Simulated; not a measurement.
# Se6Ga8Cl2, PBE: a self-consistent calculation at fixed positions

Program: an electronic-structure code (development build), plane waves with its own PAW datasets. The cell is a crystal's, with a point defect. It was generated, and needn't be a real material.

## Input

Lengths are in Å, energies in eV and positions fractional. Keys for the starting density, mixing and convergence are left out.

```yaml
crystal:
  lattice:
    - [-3.905197, 4.089783, 5.479716]
    - [4.051737, -4.019463, 5.534781]
    - [3.960335, 4.074601, -5.428914]
  atoms:
    - { symbol: Se, position: [0.26377, 0.271533, 0.019208] }
    - { symbol: Ga, position: [0.756079, 0.749792, 0.008844] }
    - { symbol: Se, position: [0.653074, 0.836068, 0.489923] }
    - { symbol: Se, position: [0.853168, 0.35318, 0.202731] }
    - { symbol: Se, position: [0.325097, 0.147064, 0.490834] }
    - { symbol: Se, position: [0.162952, 0.651669, 0.80642] }
    - { symbol: Ga, position: [0.34428, 0.556175, 0.49511] }
    - { symbol: Ga, position: [0.549852, 0.061028, 0.222698] }
    - { symbol: Ga, position: [0.050943, 0.845761, 0.508691] }
    - { symbol: Ga, position: [0.841072, 0.339092, 0.790009] }
    - { symbol: Ga, position: [0.145788, 0.661412, 0.207115] }
    - { symbol: Ga, position: [0.941385, 0.155255, 0.487348] }
    - { symbol: Ga, position: [0.452984, 0.939598, 0.794457] }
    - { symbol: Se, position: [0.654904, 0.440273, 0.49196] }
    - { symbol: Cl, position: [9.4e-05, 0.004739, 0.995711] }
    - { symbol: Cl, position: [0.507415, 0.490627, 0.995166] }
kpoints:
  mp_grid: { grid: [3, 3, 3], shift: [0.5, 0.0, 0.0] }
magnetization:
  spin_polarized: false
scf:
  occupations: { method: cold, width: 0.1235 }
  lower_state_search: "off"
hamiltonian:
  pseudopotentials: { kind: paw }
  xc: pbe
total_charge: 1
basis:
  ecutwfc: 420
```

## Result

- Free energy: -65242.7083 eV per cell, -4077.6693 eV per atom (its zero depends on the PAW datasets)
- Energy extrapolated to zero smearing: -65242.7068 eV per cell
- Valence electrons: 213
- k-points at the start of the run: 14
- Spin: not polarised

Electrons near each atom are the smooth valence density's integral over a sphere (radii in Å: Se 1.40, Ga 1.40, Cl 1.28). The spheres may overlap, only waves up to 11 Å⁻¹ are summed, and the values aren't ionic charges.

| Atom | Electrons |
|---|---|
| Se 1 | 14.67 |
| Ga 2 | 11.59 |
| Se 3 | 14.64 |
| Se 4 | 14.65 |
| Se 5 | 14.67 |
| Se 6 | 14.65 |
| Ga 7 | 11.77 |
| Ga 8 | 11.79 |
| Ga 9 | 11.75 |
| Ga 10 | 11.74 |
| Ga 11 | 11.76 |
| Ga 12 | 11.77 |
| Ga 13 | 11.75 |
| Se 14 | 14.88 |
| Cl 15 | 6.03 |
| Cl 16 | 6.05 |

Long-wave Fourier components of the smooth valence density, as its integral over the cell times exp(-iG·r), in electrons:

| h k l | d, Å | Re | Im |
|---|---|---|---|
| 1 0 0 | 6.597 | -0.86 | -0.80 |
| 0 1 0 | 6.560 | -4.81 | -3.36 |
| 0 1 -1 | 6.519 | 3.13 | -1.62 |
| 1 0 -1 | 6.397 | -0.37 | -4.89 |
| 0 0 1 | 5.756 | -19.7 | -5.55 |
| 1 -1 0 | 5.679 | -13.4 | -2.32 |
| 1 1 -1 | 5.505 | -31.6 | 2.07 |
| 1 -1 1 | 4.082 | -9.17 | -0.20 |
| 1 1 0 | 4.035 | -2.23 | -0.79 |
| 1 -1 -1 | 4.005 | -4.51 | 4.33 |
| 0 2 -1 | 3.973 | -4.92 | 1.08 |
| 2 0 -1 | 3.933 | -2.38 | 5.87 |
| 1 1 -2 | 3.925 | -5.37 | -3.91 |
| 1 0 1 | 3.494 | 17.0 | -4.50 |

This state isn't known to be the ground state.
